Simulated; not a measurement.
# Ni2Tm4As4, PBE: a self-consistent calculation at fixed positions

Program: an electronic-structure code (development build), plane waves with its own PAW datasets. The cell is disordered. It was generated, and needn't be a real material.

## Input

Lengths are in Å, energies in eV and positions fractional. Keys for the starting density, mixing and convergence are left out.

```yaml
crystal:
  lattice:
    - [5.110659, 1.060649, -0.993233]
    - [0.143928, 5.960998, -0.144232]
    - [0.551294, -0.898123, 6.613185]
  atoms:
    - { symbol: Ni, position: [0.972951, 0.871267, 0.712523] }
    - { symbol: Ni, position: [0.994402, 0.534213, 0.328657] }
    - { symbol: Tm, position: [0.105752, 0.089827, 0.103777] }
    - { symbol: Tm, position: [0.72917, 0.415043, 0.68347] }
    - { symbol: Tm, position: [0.524718, 0.434938, 0.116648] }
    - { symbol: Tm, position: [0.673532, 0.981267, 0.344624] }
    - { symbol: As, position: [0.292733, 0.239244, 0.746016] }
    - { symbol: As, position: [0.434518, 0.850277, 0.813831] }
    - { symbol: As, position: [0.270978, 0.818184, 0.461624] }
    - { symbol: As, position: [0.013341, 0.643051, 0.997722] }
kpoints:
  mp_grid: { grid: [4, 3, 3], shift: [0.0, 0.0, 0.0] }
magnetization:
  spin_polarized: false
scf:
  occupations: { method: fermi_dirac }
  lower_state_search: "off"
hamiltonian:
  pseudopotentials: { kind: paw }
  xc: pbe
basis:
  ecutwfc: 420
```

## Result

- Free energy: -82751.7464 eV per cell, -8275.1746 eV per atom (its zero depends on the PAW datasets)
- Energy extrapolated to zero smearing: -82751.0567 eV per cell
- Valence electrons: 188
- k-points at the start of the run: 19
- Spin: not polarised

Electrons near each atom are the smooth valence density's integral over a sphere (radii in Å: Ni 1.38, Tm 1.40, As 1.40). The spheres may overlap, only waves up to 11 Å⁻¹ are summed, and the values aren't ionic charges.

| Atom | Electrons |
|---|---|
| Ni 1 | 17.65 |
| Ni 2 | 17.57 |
| Tm 3 | 21.06 |
| Tm 4 | 21.01 |
| Tm 5 | 21.02 |
| Tm 6 | 21.03 |
| As 7 | 14.17 |
| As 8 | 14.32 |
| As 9 | 14.28 |
| As 10 | 14.23 |

Long-wave Fourier components of the smooth valence density, as its integral over the cell times exp(-iG·r), in electrons:

| h k l | d, Å | Re | Im |
|---|---|---|---|
| 0 0 1 | 6.581 | 5.36 | -0.18 |
| 0 1 0 | 5.759 | 2.32 | 8.57 |
| 1 0 0 | 5.148 | 12.6 | -0.14 |
| 0 1 -1 | 4.644 | -6.32 | -14.1 |
| 1 1 0 | 4.317 | 7.64 | -2.24 |
| 1 0 -1 | 4.269 | -0.74 | -12.2 |
| 0 1 1 | 4.078 | -11.7 | -9.95 |
| 1 1 -1 | 3.955 | -7.35 | -14.0 |
| 1 0 1 | 3.870 | 4.74 | -18.2 |
| 1 -1 0 | 3.490 | -0.82 | -32.2 |
| 1 1 1 | 3.341 | 20.3 | 2.85 |
| 0 0 2 | 3.291 | -29.6 | -11.5 |
| 1 -1 1 | 3.097 | 53.3 | -2.38 |
| 1 -1 -1 | 3.069 | 8.79 | -15.7 |

This state isn't known to be the ground state.
